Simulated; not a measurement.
# SeH2Cd2, PBEsol: a self-consistent calculation at fixed positions

Program: an electronic-structure code (development build), plane waves with its own PAW datasets. The cell is a known structure type with other elements put in, at an estimated volume. It was generated, and needn't be a real material.

## Input

Lengths are in Å, energies in eV and positions fractional. Keys for the starting density, mixing and convergence are left out.

```yaml
crystal:
  lattice:
    - [3.75395, 0.0, 0.0]
    - [-1.876975, 3.251019, 0.0]
    - [0.0, 0.0, 6.643318]
  atoms:
    - { symbol: Se, position: [0.0, 0.0, 0.0] }
    - { symbol: H, position: [0.3333, 0.6667, 0.62] }
    - { symbol: H, position: [0.6667, 0.3333, 0.38] }
    - { symbol: Cd, position: [0.3333, 0.6667, 0.29] }
    - { symbol: Cd, position: [0.6667, 0.3333, 0.71] }
kpoints:
  mp_grid: { grid: [6, 6, 3], shift: [0.0, 0.0, 0.5] }
magnetization:
  spin_polarized: false
scf:
  occupations: { method: fermi_dirac }
  lower_state_search: "off"
hamiltonian:
  pseudopotentials: { kind: paw }
  xc: pbesol
basis:
  ecutwfc: 420
```

## Result

- Free energy: -21822.6639 eV per cell, -4364.5328 eV per atom (its zero depends on the PAW datasets)
- Energy extrapolated to zero smearing: -21822.6406 eV per cell
- Valence electrons: 58
- k-points at the start of the run: 34
- Spin: not polarised

Electrons near each atom are the smooth valence density's integral over a sphere (radii in Å: Se 1.40, H 0.66, Cd 1.40). The spheres may overlap, only waves up to 11 Å⁻¹ are summed, and the values aren't ionic charges.

| Atom | Electrons |
|---|---|
| Se 1 | 14.94 |
| H 2 | 0.59 |
| H 3 | 0.59 |
| Cd 4 | 18.57 |
| Cd 5 | 18.57 |

Long-wave Fourier components of the smooth valence density, as its integral over the cell times exp(-iG·r), in electrons:

| h k l | d, Å | Re | Im |
|---|---|---|---|
| 0 0 1 | 6.643 | 4.32 | 0.00 |
| 0 0 2 | 3.322 | -13.3 | 0.00 |
| 0 1 0 | 3.251 | -3.45 | 0.00 |
| 1 0 0 | 3.251 | -3.45 | 0.00 |
| 1 -1 0 | 3.251 | -3.47 | 0.00 |
| 0 1 1 | 2.920 | 35.7 | 0.00 |
| 0 1 -1 | 2.920 | -6.83 | 0.00 |
| 1 0 1 | 2.920 | -6.83 | 0.00 |
| 1 0 -1 | 2.920 | 35.7 | 0.00 |
| 1 -1 1 | 2.920 | 35.7 | 0.00 |
| 1 -1 -1 | 2.920 | -6.82 | 0.00 |
| 0 1 2 | 2.323 | 10.2 | 0.00 |
| 0 1 -2 | 2.323 | 26.6 | 0.00 |
| 1 0 2 | 2.323 | 26.6 | 0.00 |

This state isn't known to be the ground state.
